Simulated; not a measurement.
# Li2Ti4O8, a composed functional: a self-consistent calculation at fixed positions

Program: an electronic-structure code (development build), plane waves with its own PAW datasets. The cell is strained, with displaced atoms. It was generated, and needn't be a real material.

## Input

Lengths are in Å, energies in eV and positions fractional. Keys for the starting density, mixing and convergence are left out.

```yaml
crystal:
  lattice:
    - [-0.017865, 4.00556, 4.024679]
    - [4.032131, -0.032934, 4.039747]
    - [4.070152, 4.058649, -0.070955]
  atoms:
    - { symbol: Li, position: [0.997138, 0.003046, 0.000827] }
    - { symbol: Li, position: [0.242593, 0.248554, 0.254508] }
    - { symbol: Ti, position: [0.647752, 0.598623, 0.628687] }
    - { symbol: Ti, position: [0.142932, 0.611464, 0.610416] }
    - { symbol: Ti, position: [0.640663, 0.632191, 0.117993] }
    - { symbol: Ti, position: [0.621007, 0.129743, 0.624957] }
    - { symbol: O, position: [0.37999, 0.385512, 0.394458] }
    - { symbol: O, position: [0.429133, 0.869864, 0.859657] }
    - { symbol: O, position: [0.388209, 0.396564, 0.828904] }
    - { symbol: O, position: [0.850723, 0.427878, 0.860269] }
    - { symbol: O, position: [0.838, 0.376216, 0.379226] }
    - { symbol: O, position: [0.854437, 0.859161, 0.862829] }
    - { symbol: O, position: [0.390471, 0.828489, 0.394482] }
    - { symbol: O, position: [0.855772, 0.858363, 0.424076] }
kpoints:
  mp_grid: { grid: [4, 4, 4], shift: [0.5, 0.5, 0.0] }
magnetization:
  spin_polarized: false
scf:
  occupations: { method: fermi_dirac }
  lower_state_search: "off"
hamiltonian:
  pseudopotentials: { kind: paw }
  xc: { exchange: { rpbe: 0.21, slater: 0.79 }, correlation: lyp }
basis:
  ecutwfc: 420
```

## Result

- Free energy: -14619.4194 eV per cell, -1044.2442 eV per atom (its zero depends on the PAW datasets)
- Energy extrapolated to zero smearing: -14619.3467 eV per cell
- Valence electrons: 102
- k-points at the start of the run: 32
- Spin: not polarised

Electrons near each atom are the smooth valence density's integral over a sphere (radii in Å: Li 1.40, Ti 1.40, O 0.95). The spheres may overlap, only waves up to 11 Å⁻¹ are summed, and the values aren't ionic charges.

| Atom | Electrons |
|---|---|
| Li 1 | 3.43 |
| Li 2 | 3.69 |
| Ti 3 | 12.74 |
| Ti 4 | 12.78 |
| Ti 5 | 12.77 |
| Ti 6 | 12.82 |
| O 7 | 5.84 |
| O 8 | 5.81 |
| O 9 | 5.84 |
| O 10 | 5.88 |
| O 11 | 5.85 |
| O 12 | 5.84 |
| O 13 | 5.80 |
| O 14 | 5.82 |

Long-wave Fourier components of the smooth valence density, as its integral over the cell times exp(-iG·r), in electrons:

| h k l | d, Å | Re | Im |
|---|---|---|---|
| 0 0 1 | 4.749 | -15.5 | 15.1 |
| 0 1 0 | 4.690 | -16.3 | 13.3 |
| 1 0 0 | 4.667 | -14.5 | 16.1 |
| 1 1 1 | 4.640 | -15.8 | -15.4 |
| 1 1 0 | 4.067 | -1.82 | 0.12 |
| 0 1 1 | 4.060 | 2.04 | 0.37 |
| 1 0 1 | 4.048 | -1.06 | 0.07 |
| 0 1 -1 | 2.900 | 5.09 | 2.44 |
| 1 0 -1 | 2.893 | 5.06 | 3.48 |
| 1 1 2 | 2.873 | 4.67 | 1.60 |
| 1 -1 0 | 2.860 | 4.68 | -0.63 |
| 1 2 1 | 2.854 | 4.63 | -1.25 |
| 2 1 1 | 2.839 | 5.12 | 0.27 |
| 1 1 -1 | 2.476 | 8.01 | -10.8 |

This state isn't known to be the ground state.
